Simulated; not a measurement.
# Al2Si2Na2, PBE: a self-consistent calculation at fixed positions

Program: an electronic-structure code (development build), plane waves with its own PAW datasets. The cell is strained, with displaced atoms. It was generated, and needn't be a real material.

## Input

Lengths are in Å, energies in eV and positions fractional. Keys for the starting density, mixing and convergence are left out.

```yaml
crystal:
  lattice:
    - [4.206773, -0.014593, 0.005512]
    - [-0.014593, 4.341597, 0.009671]
    - [0.009836, 0.017258, 7.615377]
  atoms:
    - { symbol: Al, position: [0.765815, 0.25963, 0.007882] }
    - { symbol: Al, position: [0.219354, 0.73507, 0.992611] }
    - { symbol: Si, position: [0.243615, 0.246924, 0.2099] }
    - { symbol: Si, position: [0.78343, 0.777517, 0.768046] }
    - { symbol: Na, position: [0.224331, 0.289171, 0.615928] }
    - { symbol: Na, position: [0.747516, 0.768725, 0.367723] }
kpoints:
  mp_grid: { grid: [4, 4, 3], shift: [0.0, 0.5, 0.0] }
magnetization:
  spin_polarized: false
scf:
  occupations: { method: cold, width: 0.0574 }
  lower_state_search: "off"
hamiltonian:
  pseudopotentials: { kind: paw }
  xc: pbe
basis:
  ecutwfc: 420
```

## Result

- Free energy: -5319.4564 eV per cell, -886.5761 eV per atom (its zero depends on the PAW datasets)
- Energy extrapolated to zero smearing: -5319.4564 eV per cell
- Valence electrons: 32
- k-points at the start of the run: 24
- Spin: not polarised

Electrons near each atom are the smooth valence density's integral over a sphere (radii in Å: Al 1.40, Si 1.40, Na 1.40). The spheres may overlap, only waves up to 11 Å⁻¹ are summed, and the values aren't ionic charges.

| Atom | Electrons |
|---|---|
| Al 1 | 1.97 |
| Al 2 | 1.96 |
| Si 3 | 3.20 |
| Si 4 | 3.12 |
| Na 5 | 8.23 |
| Na 6 | 8.23 |

Long-wave Fourier components of the smooth valence density, as the integral over the cell of the density times exp(-iG·r), in electrons:

| h k l | d, Å | Re | Im |
|---|---|---|---|
| 0 0 1 | 7.615 | -6.01 | -0.52 |
| 0 1 0 | 4.341 | -0.73 | 0.12 |
| 1 0 0 | 4.207 | 2.04 | 0.06 |
| 0 0 2 | 3.808 | -1.32 | -0.46 |
| 0 1 1 | 3.779 | 6.84 | -1.39 |
| 0 1 -1 | 3.764 | -5.59 | 1.65 |
| 1 0 1 | 3.686 | 6.18 | 1.39 |
| 1 0 -1 | 3.678 | -7.04 | -0.94 |
| 1 -1 0 | 3.031 | 14.0 | 3.48 |
| 1 1 0 | 3.011 | -14.4 | 1.66 |
| 0 1 2 | 2.869 | -14.0 | 1.01 |
| 0 1 -2 | 2.856 | 13.0 | -3.76 |
| 1 0 2 | 2.827 | -13.3 | -2.45 |
| 1 0 -2 | 2.819 | 13.4 | -0.27 |

This state isn't known to be the ground state.
